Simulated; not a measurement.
# Pd4I4Co, PBE: a self-consistent calculation at fixed positions

Program: an electronic-structure code (development build), plane waves with its own PAW datasets. The cell is a crystal's, with a point defect. It was generated, and needn't be a real material.

## Input

Lengths are in Å, energies in eV and positions fractional. Keys for the starting density, mixing and convergence are left out.

```yaml
crystal:
  lattice:
    - [4.271457, -0.007917, -0.020353]
    - [-0.007917, 4.316266, -0.020793]
    - [-0.06424, -0.065629, 13.346139]
  atoms:
    - { symbol: Pd, position: [0.948128, 0.047717, 0.012352] }
    - { symbol: Pd, position: [0.502892, 0.992454, 0.500326] }
    - { symbol: Pd, position: [0.500337, 0.503467, 0.00977] }
    - { symbol: Pd, position: [0.04365, 0.502986, 0.505893] }
    - { symbol: I, position: [0.275298, 0.18638, 0.158671] }
    - { symbol: I, position: [0.296123, 0.27053, 0.634601] }
    - { symbol: I, position: [0.7382, 0.749967, 0.34967] }
    - { symbol: I, position: [0.787495, 0.759899, 0.817945] }
    - { symbol: Co, position: [0.079456, 0.198312, 0.819496] }
kpoints:
  mp_grid: { grid: [4, 4, 2], shift: [0.5, 0.5, 0.0] }
magnetization:
  spin_polarized: false
scf:
  occupations: { method: gaussian, width: 0.0655 }
  lower_state_search: "off"
hamiltonian:
  pseudopotentials: { kind: paw }
  xc: pbe
basis:
  ecutwfc: 420
```

## Result

- Free energy: -63065.3091 eV per cell, -7007.2566 eV per atom (its zero depends on the PAW datasets)
- Energy extrapolated to zero smearing: -63065.2961 eV per cell
- Valence electrons: 157
- k-points at the start of the run: 16
- Spin: not polarised

Electrons near each atom are the smooth valence density's integral over a sphere (radii in Å: Pd 1.40, I 1.40, Co 1.39). The spheres may overlap, only waves up to 11 Å⁻¹ are summed, and the values aren't ionic charges.

| Atom | Electrons |
|---|---|
| Pd 1 | 17.18 |
| Pd 2 | 17.44 |
| Pd 3 | 17.04 |
| Pd 4 | 17.40 |
| I 5 | 15.11 |
| I 6 | 15.45 |
| I 7 | 15.14 |
| I 8 | 15.14 |
| Co 9 | 16.55 |

Long-wave Fourier components of the smooth valence density, as its integral over the cell times exp(-iG·r), in electrons:

| h k l | d, Å | Re | Im |
|---|---|---|---|
| 0 0 1 | 13.345 | 2.16 | 13.4 |
| 0 0 2 | 6.673 | 32.4 | 3.31 |
| 0 0 3 | 4.448 | -16.8 | -10.3 |
| 0 1 0 | 4.316 | 8.12 | -15.6 |
| 1 0 0 | 4.271 | 7.80 | -5.59 |
| 0 1 -1 | 4.118 | -5.04 | -9.70 |
| 0 1 1 | 4.095 | 15.6 | -11.8 |
| 1 0 -1 | 4.079 | 3.81 | -9.96 |
| 1 0 1 | 4.057 | 12.4 | 18.1 |
| 0 1 -2 | 3.640 | 26.0 | -1.82 |
| 1 0 -2 | 3.613 | 26.1 | -14.2 |
| 0 1 2 | 3.608 | -37.0 | 1.99 |
| 1 0 2 | 3.582 | -44.6 | 14.1 |
| 0 0 4 | 3.336 | 18.5 | -28.5 |

This state isn't known to be the ground state.
